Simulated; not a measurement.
# O8Be2K4, a composed functional: a self-consistent calculation at fixed positions

Program: an electronic-structure code (development build), plane waves with its own PAW datasets. The cell is a known structure type with other elements put in, then strained and with its atoms displaced. It was generated, and needn't be a real material.

## Input

Lengths are in Å, energies in eV and positions fractional. Keys for the starting density, mixing and convergence are left out.

```yaml
crystal:
  lattice:
    - [0.037971, 6.148426, 0.013085]
    - [6.090364, -3.035682, 0.065953]
    - [3.184043, 0.006015, -6.59789]
  atoms:
    - { symbol: O, position: [0.329063, 0.651154, 0.631707] }
    - { symbol: O, position: [0.647013, 0.3287, 0.369737] }
    - { symbol: Be, position: [0.163818, 0.355194, 0.759919] }
    - { symbol: Be, position: [0.857602, 0.652382, 0.218147] }
    - { symbol: O, position: [0.058797, 0.154514, 0.650702] }
    - { symbol: O, position: [0.904541, 0.85439, 0.338316] }
    - { symbol: O, position: [0.376304, 0.257694, 0.927176] }
    - { symbol: O, position: [0.093365, 0.723207, 0.063607] }
    - { symbol: O, position: [0.626662, 0.733287, 0.057849] }
    - { symbol: O, position: [0.920256, 0.287408, 0.917746] }
    - { symbol: K, position: [0.840639, 0.691337, 0.720352] }
    - { symbol: K, position: [0.169891, 0.304084, 0.272191] }
    - { symbol: K, position: [0.5018, 0.057335, 0.756371] }
    - { symbol: K, position: [0.492175, 0.979566, 0.219631] }
kpoints:
  mp_grid: { grid: [4, 3, 3], shift: [0.5, 0.5, 0.5] }
magnetization:
  spin_polarized: false
scf:
  occupations: { method: fermi_dirac, width: 0.0158 }
  lower_state_search: "off"
hamiltonian:
  pseudopotentials: { kind: paw }
  xc: { exchange: r2scan, correlation: pbesol }
basis:
  ecutwfc: 500
```

## Result

- Free energy: -10915.7502 eV per cell, -779.6964 eV per atom (its zero depends on the PAW datasets)
- Energy extrapolated to zero smearing: -10915.7327 eV per cell
- Valence electrons: 88
- k-points at the start of the run: 18
- Spin: not polarised

Electrons near each atom are the smooth valence density's integral over a sphere (radii in Å: O 0.95, Be 1.31, K 1.40). The spheres may overlap, only waves up to 11 Å⁻¹ are summed, and the values aren't ionic charges.

| Atom | Electrons |
|---|---|
| O 1 | 5.44 |
| O 2 | 5.40 |
| Be 3 | 3.40 |
| Be 4 | 2.88 |
| O 5 | 5.43 |
| O 6 | 5.41 |
| O 7 | 5.36 |
| O 8 | 5.47 |
| O 9 | 5.31 |
| O 10 | 5.41 |
| K 11 | 7.85 |
| K 12 | 7.86 |
| K 13 | 7.87 |
| K 14 | 7.86 |

Long-wave Fourier components of the smooth valence density, as its integral over the cell times exp(-iG·r), in electrons:

| h k l | d, Å | Re | Im |
|---|---|---|---|
| 0 0 1 | 6.635 | 6.27 | 1.03 |
| 0 1 1 | 5.566 | 1.67 | -0.41 |
| 0 1 0 | 5.533 | 5.12 | -2.20 |
| 1 0 0 | 5.404 | -0.22 | -0.29 |
| 1 -1 0 | 5.345 | 1.88 | -1.21 |
| 1 0 1 | 4.683 | -1.32 | 0.41 |
| 1 -1 -1 | 4.664 | -3.61 | 0.11 |
| 1 0 -1 | 3.826 | -3.55 | -1.80 |
| 1 -1 1 | 3.794 | -4.38 | -1.98 |
| 0 1 2 | 3.596 | 10.1 | 1.66 |
| 0 1 -1 | 3.570 | -1.96 | 2.21 |
| 1 1 1 | 3.389 | -5.63 | -0.58 |
| 1 -2 -1 | 3.353 | -8.96 | -0.18 |
| 0 0 2 | 3.318 | -14.4 | -1.24 |

This state isn't known to be the ground state.
